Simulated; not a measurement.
# Tl2Ba3Cl2O4, a composed functional: a self-consistent calculation at fixed positions

Program: an electronic-structure code (development build), plane waves with its own PAW datasets. The cell is a crystal's, with a point defect. It was generated, and needn't be a real material.

## Input

Lengths are in Å, energies in eV and positions fractional. Keys for the starting density, mixing and convergence are left out.

```yaml
crystal:
  lattice:
    - [0.065948, 4.264817, 0.022743]
    - [4.338183, 0.065948, 0.034943]
    - [2.10018, 2.099067, -12.071737]
  atoms:
    - { symbol: Tl, position: [0.608931, 0.600681, 0.843999] }
    - { symbol: Tl, position: [0.427521, 0.422457, 0.171245] }
    - { symbol: Ba, position: [0.021588, 0.996878, 0.994549] }
    - { symbol: Ba, position: [0.187839, 0.129488, 0.649327] }
    - { symbol: Ba, position: [0.822766, 0.841916, 0.33327] }
    - { symbol: Cl, position: [0.691788, 0.720463, 0.59443] }
    - { symbol: Cl, position: [0.261977, 0.27193, 0.423485] }
    - { symbol: O, position: [0.486894, 0.463828, 0.016771] }
    - { symbol: O, position: [0.607759, 0.063734, 0.809955] }
    - { symbol: O, position: [0.134636, 0.592794, 0.829138] }
    - { symbol: O, position: [0.901387, 0.426355, 0.172502] }
kpoints:
  mp_grid: { grid: [4, 4, 2], shift: [0.5, 0.5, 0.0] }
magnetization:
  spin_polarized: false
scf:
  occupations: { method: fermi_dirac }
  lower_state_search: "off"
hamiltonian:
  pseudopotentials: { kind: paw }
  xc: { exchange: { rpbe: 0.52, pbe: 0.48 }, correlation: pbe }
basis:
  ecutwfc: 420
```

## Result

- Free energy: -45209.0959 eV per cell, -4109.9178 eV per atom (its zero depends on the PAW datasets)
- Energy extrapolated to zero smearing: -45209.0516 eV per cell
- Valence electrons: 94
- k-points at the start of the run: 16
- Spin: not polarised

Electrons near each atom are the smooth valence density's integral over a sphere (radii in Å: Tl 1.40, Ba 1.40, Cl 1.28, O 0.95). The spheres may overlap, only waves up to 11 Å⁻¹ are summed, and the values aren't ionic charges.

| Atom | Electrons |
|---|---|
| Tl 1 | 11.69 |
| Tl 2 | 11.88 |
| Ba 3 | 7.35 |
| Ba 4 | 7.43 |
| Ba 5 | 7.38 |
| Cl 6 | 6.31 |
| Cl 7 | 6.32 |
| O 8 | 5.78 |
| O 9 | 5.65 |
| O 10 | 5.64 |
| O 11 | 5.63 |

Long-wave Fourier components of the smooth valence density, as its integral over the cell times exp(-iG·r), in electrons:

| h k l | d, Å | Re | Im |
|---|---|---|---|
| 0 0 1 | 12.099 | 14.2 | 4.69 |
| 0 0 2 | 6.049 | -8.09 | 2.95 |
| 0 1 0 | 4.280 | -14.1 | -0.99 |
| 0 1 1 | 4.256 | -21.4 | 6.71 |
| 1 0 0 | 4.206 | -9.04 | 2.34 |
| 1 0 1 | 4.191 | -7.89 | -1.62 |
| 0 0 3 | 4.033 | -12.0 | 1.17 |
| 0 1 -1 | 3.845 | -3.44 | -6.86 |
| 0 1 2 | 3.794 | -4.93 | 2.63 |
| 1 0 -1 | 3.785 | -3.94 | 5.29 |
| 1 0 2 | 3.753 | -2.11 | -4.95 |
| 0 1 -2 | 3.256 | 12.9 | -4.99 |
| 1 0 -2 | 3.216 | 5.78 | -3.67 |
| 0 1 3 | 3.204 | 12.5 | -0.10 |

This state isn't known to be the ground state.
